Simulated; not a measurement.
# LiCl2, a composed functional: a self-consistent calculation at fixed positions

Program: an electronic-structure code (development build), plane waves with its own PAW datasets. The cell is a known structure type with other elements put in, at an estimated volume. It was generated, and needn't be a real material.

## Input

Lengths are in Å, energies in eV and positions fractional. Keys for the starting density, mixing and convergence are left out.

```yaml
crystal:
  lattice:
    - [1.113713, -3.424612, 0.0]
    - [0.0, 1.893398, -3.06323]
    - [5.822103, 0.0, 0.0]
  atoms:
    - { symbol: Li, position: [0.0, 0.0, 0.0] }
    - { symbol: Cl, position: [0.5, 0.75, 0.75] }
    - { symbol: Cl, position: [0.5, 0.25, 0.25] }
kpoints:
  mp_grid: { grid: [4, 4, 2], shift: [0, 0, 0] }
magnetization:
  spin_polarized: false
scf:
  occupations: { method: cold, width: 0.0609 }
hamiltonian:
  pseudopotentials: { kind: paw }
  xc:
    exchange: hjs_pbesol
    correlation: pbesol
    exx: { coeff: 0.236, omega: 0.197 }
basis:
  ecutwfc: 420
```

## Result

The hybrid ran on the mesh above. Its free energy and density were then corrected to a 6×6×4 mesh, by adding the change that a PBEsol run showed between the two meshes.

- Free energy: -2338.9536 eV per cell, -779.6512 eV per atom (its zero depends on the PAW datasets)
- Valence electrons: 17
- k-points at the start of the run: 14
- Spin: not polarised

Electrons near each atom are the smooth valence density's integral over a sphere (radii in Å: Li 1.40, Cl 1.28). The spheres may overlap, only waves up to 11 Å⁻¹ are summed, and the values aren't ionic charges.

| Atom | Electrons |
|---|---|
| Li 1 | 2.84 |
| Cl 2 | 6.04 |
| Cl 3 | 6.04 |

Long-wave Fourier components of the smooth valence density, as its integral over the cell times exp(-iG·r), in electrons:

| h k l | d, Å | Re | Im |
|---|---|---|---|
| 0 0 1 | 5.438 | 2.39 | 0.00 |
| 0 1 0 | 3.063 | 1.82 | 0.00 |
| 1 -1 0 | 3.063 | 1.82 | 0.00 |
| 1 0 1 | 3.063 | 1.82 | 0.00 |
| 0 1 1 | 2.913 | -4.76 | 0.00 |
| 1 -1 1 | 2.913 | -4.76 | 0.00 |
| 1 0 0 | 2.913 | -4.76 | 0.00 |
| 0 0 2 | 2.719 | -4.27 | 0.00 |
| 0 1 -1 | 2.477 | 6.60 | 0.00 |
| 1 0 2 | 2.477 | 6.56 | 0.00 |
| 1 -1 -1 | 2.477 | 6.60 | 0.00 |
| 0 1 2 | 2.255 | 1.51 | 0.00 |
| 1 -1 2 | 2.255 | 1.51 | 0.00 |
| 1 0 -1 | 2.255 | 1.51 | 0.00 |

This state isn't known to be the ground state.
